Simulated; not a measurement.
# V10Gd2, PBE: a self-consistent calculation at fixed positions

Program: an electronic-structure code (development build), plane waves with its own PAW datasets. The cell is a known structure type with other elements put in, at an estimated volume. It was generated, and needn't be a real material.

## Input

Lengths are in Å, energies in eV and positions fractional. Keys for the starting density, mixing and convergence are left out.

```yaml
crystal:
  lattice:
    - [0.0, 9.21111176, 0.0]
    - [5.31804185, 0.0, 0.0]
    - [0.0, 0.0, 4.14072806]
  atoms:
    - { symbol: V, position: [0.33335, 0.99995, 0.0] }
    - { symbol: V, position: [0.83335, 0.49995, 0.0] }
    - { symbol: V, position: [0.16665, 0.49995, 0.0] }
    - { symbol: V, position: [0.66665, 0.99995, 0.0] }
    - { symbol: Gd, position: [0.0, 0.0, 0.0] }
    - { symbol: Gd, position: [0.5, 0.5, 0.0] }
    - { symbol: V, position: [0.0, 0.5, 0.5] }
    - { symbol: V, position: [0.5, 0.0, 0.5] }
    - { symbol: V, position: [0.25, 0.25, 0.5] }
    - { symbol: V, position: [0.75, 0.75, 0.5] }
    - { symbol: V, position: [0.25, 0.75, 0.5] }
    - { symbol: V, position: [0.75, 0.25, 0.5] }
kpoints:
  mp_grid: { grid: [2, 4, 4], shift: [0.5, 0.5, 0.0] }
magnetization:
  spin_polarized: true
scf:
  occupations: { method: fermi_dirac, width: 0.0516 }
hamiltonian:
  pseudopotentials: { kind: paw }
  xc: pbe
basis:
  ecutwfc: 420
```

## Result

- Free energy: -47785.2644 eV per cell, -3982.1054 eV per atom (its zero depends on the PAW datasets)
- Energy extrapolated to zero smearing: -47785.1724 eV per cell
- Valence electrons: 166
- k-points at the start of the run: 6
- Spin: collinear
- Total spin moment of the cell: about 16.0 μB

Electrons near each atom are the smooth valence density's integral over a sphere (radii in Å: V 1.40, Gd 1.40). The spheres may overlap, only waves up to 11 Å⁻¹ are summed, and the values aren't ionic charges. The spin moments are the program's own, from other spheres that don't overlap.

| Atom | Electrons | Spin moment, μB |
|---|---|---|
| V 1 | 12.41 | -0.04 |
| V 2 | 12.41 | -0.04 |
| V 3 | 12.41 | -0.04 |
| V 4 | 12.41 | -0.04 |
| Gd 5 | 15.79 | 7.05 |
| Gd 6 | 15.79 | 7.05 |
| V 7 | 12.39 | 0.19 |
| V 8 | 12.39 | 0.19 |
| V 9 | 12.39 | 0.21 |
| V 10 | 12.39 | 0.21 |
| V 11 | 12.39 | 0.21 |
| V 12 | 12.39 | 0.21 |

Long-wave Fourier components of the smooth valence density, as its integral over the cell times exp(-iG·r), in electrons:

| h k l | d, Å | Re | Im |
|---|---|---|---|
| 1 1 0 | 4.606 | -14.7 | -0.01 |
| 1 -1 0 | 4.606 | -14.7 | 0.01 |
| 2 0 0 | 4.606 | -14.7 | 0.00 |
| 0 0 1 | 4.141 | 6.07 | 0.00 |
| 1 1 1 | 3.079 | 21.4 | -0.01 |
| 1 1 -1 | 3.079 | 21.4 | -0.01 |
| 1 -1 1 | 3.079 | 21.4 | 0.01 |
| 1 -1 -1 | 3.079 | 21.4 | 0.01 |
| 2 0 1 | 3.079 | 21.4 | 0.00 |
| 2 0 -1 | 3.079 | 21.4 | 0.00 |
| 0 2 0 | 2.659 | 33.8 | 0.02 |
| 3 1 0 | 2.659 | 33.8 | 0.01 |
| 3 -1 0 | 2.659 | 33.8 | -0.01 |
| 2 2 0 | 2.303 | 42.1 | -0.01 |

This state isn't known to be the ground state.
